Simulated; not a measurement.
# Nb2Ir2, PBE0: a self-consistent calculation at fixed positions

Program: an electronic-structure code (development build), plane waves with its own PAW datasets. The cell is a known structure type with other elements put in, then strained and with its atoms displaced. It was generated, and needn't be a real material.

## Input

Lengths are in Å, energies in eV and positions fractional. Keys for the starting density, mixing and convergence are left out.

```yaml
crystal:
  lattice:
    - [3.50922, 0.087266, -0.005061]
    - [-1.679036, 3.003409, 0.042368]
    - [-0.007054, 0.064122, 4.850397]
  atoms:
    - { symbol: Nb, position: [0.34469, 0.66552, 0.250218] }
    - { symbol: Nb, position: [0.662524, 0.315711, 0.745133] }
    - { symbol: Ir, position: [0.988902, 0.985059, 0.004092] }
    - { symbol: Ir, position: [0.994244, 0.988301, 0.494541] }
kpoints:
  mp_grid: { grid: [4, 4, 2], shift: [0, 0, 0] }
magnetization:
  spin_polarized: false
scf:
  occupations: { method: fermi_dirac, width: 0.0105 }
hamiltonian:
  pseudopotentials: { kind: paw }
  xc: pbe0
basis:
  ecutwfc: 420
```

## Result

The hybrid ran on the mesh above. Its free energy and density were then corrected to a 6×6×4 mesh, by adding the change that a PBE run showed between the two meshes.

- Free energy: -32969.7489 eV per cell, -8242.4372 eV per atom (its zero depends on the PAW datasets)
- Valence electrons: 60
- k-points at the start of the run: 20
- Spin: not polarised

Electrons near each atom are the smooth valence density's integral over a sphere (radii in Å: Nb 1.40, Ir 1.40). The spheres may overlap, only waves up to 11 Å⁻¹ are summed, and the values aren't ionic charges.

| Atom | Electrons |
|---|---|
| Nb 1 | 12.79 |
| Nb 2 | 12.66 |
| Ir 3 | 17.61 |
| Ir 4 | 17.65 |

Long-wave Fourier components of the smooth valence density, as its integral over the cell times exp(-iG·r), in electrons:

| h k l | d, Å | Re | Im |
|---|---|---|---|
| 0 0 1 | 4.849 | -0.31 | -0.83 |
| 1 0 0 | 3.106 | 12.9 | 1.27 |
| 0 1 0 | 3.043 | 13.9 | 1.34 |
| 1 -1 0 | 2.975 | 13.0 | -0.03 |
| 1 0 1 | 2.627 | -9.64 | -0.14 |
| 0 1 1 | 2.609 | 10.3 | 0.42 |
| 1 0 -1 | 2.603 | 9.69 | 0.43 |
| 1 -1 -1 | 2.554 | -9.48 | 1.53 |
| 0 1 -1 | 2.548 | -9.85 | 0.24 |
| 1 -1 1 | 2.518 | 9.50 | -1.02 |
| 0 0 2 | 2.425 | 5.32 | -0.17 |
| 0 1 2 | 1.921 | 13.4 | 1.22 |
| 1 0 2 | 1.921 | 14.4 | 0.68 |
| 1 0 -2 | 1.902 | 13.7 | 0.28 |

This state isn't known to be the ground state.
